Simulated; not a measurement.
# CsCu4As3, PBE with spin-orbit coupling: a self-consistent calculation at fixed positions

Program: an electronic-structure code (development build), plane waves with its own PAW datasets. The cell is a known structure type with other elements put in, at an estimated volume. It was generated, and needn't be a real material.

## Input

Lengths are in Å, energies in eV and positions fractional. Keys for the starting density, mixing and convergence are left out.

```yaml
crystal:
  lattice:
    - [4.200294, 0.0, 0.0]
    - [0.0, 4.200294, 0.0]
    - [0.0, 0.0, 10.070809]
  atoms:
    - { symbol: Cs, position: [0.0, 0.0, 0.5] }
    - { symbol: Cu, position: [0.0, 0.5, 0.16323] }
    - { symbol: Cu, position: [0.5, 0.0, 0.16323] }
    - { symbol: Cu, position: [0.0, 0.5, 0.83677] }
    - { symbol: Cu, position: [0.5, 0.0, 0.83677] }
    - { symbol: As, position: [0.5, 0.5, 0.3015] }
    - { symbol: As, position: [0.5, 0.5, 0.6985] }
    - { symbol: As, position: [0.0, 0.0, 0.0] }
kpoints:
  mp_grid: { grid: [4, 4, 2], shift: [0.0, 0.0, 0.0] }
magnetization:
  noncollinear: true
  spin_orbit: true
scf:
  occupations: { method: fermi_dirac }
hamiltonian:
  pseudopotentials: { kind: paw_fr }
  xc: pbe
basis:
  ecutwfc: 420
```

## Result

- Free energy: -46746.1451 eV per cell, -5843.2681 eV per atom (its zero depends on the PAW datasets)
- Energy extrapolated to zero smearing: -46746.0675 eV per cell
- Valence electrons: 130
- k-points at the start of the run: 12
- Spin: spinor wavefunctions, with every site's spin moment under 0.01 μB

Electrons near each atom are the smooth valence density's integral over a sphere (radii in Å: Cs 1.40, Cu 1.40, As 1.40). The spheres may overlap, only waves up to 11 Å⁻¹ are summed, and the values aren't ionic charges.

| Atom | Electrons |
|---|---|
| Cs 1 | 6.68 |
| Cu 2 | 18.35 |
| Cu 3 | 18.35 |
| Cu 4 | 18.35 |
| Cu 5 | 18.35 |
| As 6 | 14.03 |
| As 7 | 14.03 |
| As 8 | 14.04 |

Long-wave Fourier components of the smooth valence density, as its integral over the cell times exp(-iG·r), in electrons:

| h k l | d, Å | Re | Im |
|---|---|---|---|
| 0 0 1 | 10.071 | 35.5 | 0.00 |
| 0 0 2 | 5.035 | -33.5 | 0.00 |
| 0 1 0 | 4.200 | -7.16 | 0.00 |
| 1 0 0 | 4.200 | -7.16 | 0.00 |
| 0 1 1 | 3.877 | 14.4 | 0.00 |
| 0 1 -1 | 3.877 | 14.4 | 0.00 |
| 1 0 1 | 3.877 | 14.4 | 0.00 |
| 1 0 -1 | 3.877 | 14.4 | 0.00 |
| 0 0 3 | 3.357 | -35.9 | 0.00 |
| 0 1 2 | 3.225 | 30.6 | 0.00 |
| 0 1 -2 | 3.225 | 30.6 | 0.00 |
| 1 0 2 | 3.225 | 30.6 | 0.00 |
| 1 0 -2 | 3.225 | 30.6 | 0.00 |
| 1 1 0 | 2.970 | -25.0 | 0.00 |

This state isn't known to be the ground state.
